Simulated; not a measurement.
# Lu3In3Mg3, a composed functional: a self-consistent calculation at fixed positions

Program: an electronic-structure code (development build), plane waves with its own PAW datasets. The cell is a known structure type with other elements put in, then strained and with its atoms displaced. It was generated, and needn't be a real material.

## Input

Lengths are in Å, energies in eV and positions fractional. Keys for the starting density, mixing and convergence are left out.

```yaml
crystal:
  lattice:
    - [3.571059, 6.310417, 0.007787]
    - [-3.675458, 6.370691, 0.004165]
    - [0.002237, 0.004263, 4.51362]
  atoms:
    - { symbol: Lu, position: [0.581857, 0.422158, 0.02168] }
    - { symbol: Lu, position: [0.427683, 0.001079, 0.006326] }
    - { symbol: Lu, position: [0.000617, 0.562609, 0.983501] }
    - { symbol: In, position: [0.98724, 0.011345, 0.002625] }
    - { symbol: Mg, position: [0.252017, 0.754276, 0.487815] }
    - { symbol: Mg, position: [0.760877, 0.002896, 0.498658] }
    - { symbol: Mg, position: [0.988412, 0.252086, 0.499507] }
    - { symbol: In, position: [0.346173, 0.321125, 0.50358] }
    - { symbol: In, position: [0.669326, 0.649197, 0.498282] }
kpoints:
  mp_grid: { grid: [3, 3, 4], shift: [0.5, 0.0, 0.0] }
magnetization:
  spin_polarized: false
scf:
  occupations: { method: fermi_dirac }
  lower_state_search: "off"
hamiltonian:
  pseudopotentials: { kind: paw }
  xc: { exchange: b88, correlation: pbe }
basis:
  ecutwfc: 420
```

## Result

- Free energy: -66933.7099 eV per cell, -7437.0789 eV per atom (its zero depends on the PAW datasets)
- Energy extrapolated to zero smearing: -66933.6670 eV per cell
- Valence electrons: 144
- k-points at the start of the run: 19
- Spin: not polarised

Electrons near each atom are the smooth valence density's integral over a sphere (radii in Å: Lu 1.40, In 1.40, Mg 1.40). The spheres may overlap, only waves up to 11 Å⁻¹ are summed, and the values aren't ionic charges.

| Atom | Electrons |
|---|---|
| Lu 1 | 22.86 |
| Lu 2 | 22.79 |
| Lu 3 | 22.80 |
| In 4 | 11.72 |
| Mg 5 | 9.04 |
| Mg 6 | 9.08 |
| Mg 7 | 9.11 |
| In 8 | 11.73 |
| In 9 | 11.77 |

Long-wave Fourier components of the smooth valence density, as its integral over the cell times exp(-iG·r), in electrons:

| h k l | d, Å | Re | Im |
|---|---|---|---|
| 1 1 0 | 6.340 | -7.28 | -2.34 |
| 0 1 0 | 6.336 | -9.39 | -4.19 |
| 1 0 0 | 6.247 | -8.50 | 3.24 |
| 0 0 1 | 4.514 | 26.6 | -2.28 |
| 1 1 1 | 3.680 | -8.88 | -5.18 |
| 1 2 0 | 3.678 | -0.62 | -13.2 |
| 0 1 1 | 3.676 | -6.08 | -1.91 |
| 0 1 -1 | 3.676 | -3.77 | -0.81 |
| 1 1 -1 | 3.674 | -6.09 | 3.92 |
| 1 0 1 | 3.662 | -3.78 | 5.23 |
| 1 0 -1 | 3.655 | -5.16 | -4.13 |
| 2 1 0 | 3.625 | -2.42 | 18.5 |
| 1 -1 0 | 3.623 | -5.97 | -17.5 |
| 2 2 0 | 3.170 | 32.6 | -0.59 |

This state isn't known to be the ground state.
